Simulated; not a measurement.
# Ag2Sc, HSE06 with spin-orbit coupling: a self-consistent calculation at fixed positions

Program: an electronic-structure code (development build), plane waves with its own PAW datasets. The cell is a crystal's, with a point defect. It was generated, and needn't be a real material.

## Input

Lengths are in Å, energies in eV and positions fractional. Keys for the starting density, mixing and convergence are left out.

```yaml
crystal:
  lattice:
    - [-0.045272, 3.194196, 3.533173]
    - [3.149326, -0.092324, 3.580225]
    - [3.076844, 3.168766, -0.019843]
  atoms:
    - { symbol: Ag, position: [0.203778, 0.294942, 0.225042] }
    - { symbol: Ag, position: [0.729474, 0.745035, 0.780185] }
    - { symbol: Sc, position: [0.4836, 0.502327, 0.514612] }
kpoints:
  mp_grid: { grid: [3, 3, 3], shift: [0, 0, 0] }
magnetization:
  noncollinear: true
  spin_orbit: true
scf:
  occupations: { method: gaussian, width: 0.0106 }
hamiltonian:
  pseudopotentials: { kind: paw_fr }
  xc: hse06
basis:
  ecutwfc: 420
```

## Result

The hybrid ran on the mesh above. Its free energy and density were then corrected to a 5×5×5 mesh, by adding the change that a PBE run showed between the two meshes.

- Free energy: -17320.7407 eV per cell, -5773.5802 eV per atom (its zero depends on the PAW datasets)
- Valence electrons: 49
- k-points at the start of the run: 14
- Spin: spinor wavefunctions, with every site's spin moment under 0.01 μB

Electrons near each atom are the smooth valence density's integral over a sphere (radii in Å: Ag 1.40, Sc 1.40). The spheres may overlap, only waves up to 11 Å⁻¹ are summed, and the values aren't ionic charges.

| Atom | Electrons |
|---|---|
| Ag 1 | 18.11 |
| Ag 2 | 18.10 |
| Sc 3 | 9.34 |

Long-wave Fourier components of the smooth valence density, as its integral over the cell times exp(-iG·r), in electrons:

| h k l | d, Å | Re | Im |
|---|---|---|---|
| 0 1 0 | 3.889 | -12.0 | 0.69 |
| 1 0 0 | 3.821 | -4.96 | -0.26 |
| 0 0 1 | 3.767 | -2.17 | 0.58 |
| 1 1 1 | 3.740 | -9.99 | -0.17 |
| 1 1 0 | 3.566 | -21.0 | -1.74 |
| 1 0 1 | 3.225 | -18.6 | -4.87 |
| 0 1 1 | 3.134 | -19.3 | 2.99 |
| 0 1 -1 | 2.416 | 24.7 | -1.76 |
| 2 1 1 | 2.369 | 24.4 | 6.02 |
| 1 2 1 | 2.363 | 25.4 | -1.27 |
| 1 0 -1 | 2.345 | 24.5 | 5.48 |
| 1 -1 0 | 2.290 | 23.0 | 6.89 |
| 1 1 2 | 2.207 | 22.8 | 0.50 |
| 1 2 0 | 2.127 | -0.17 | -0.49 |

This state isn't known to be the ground state.
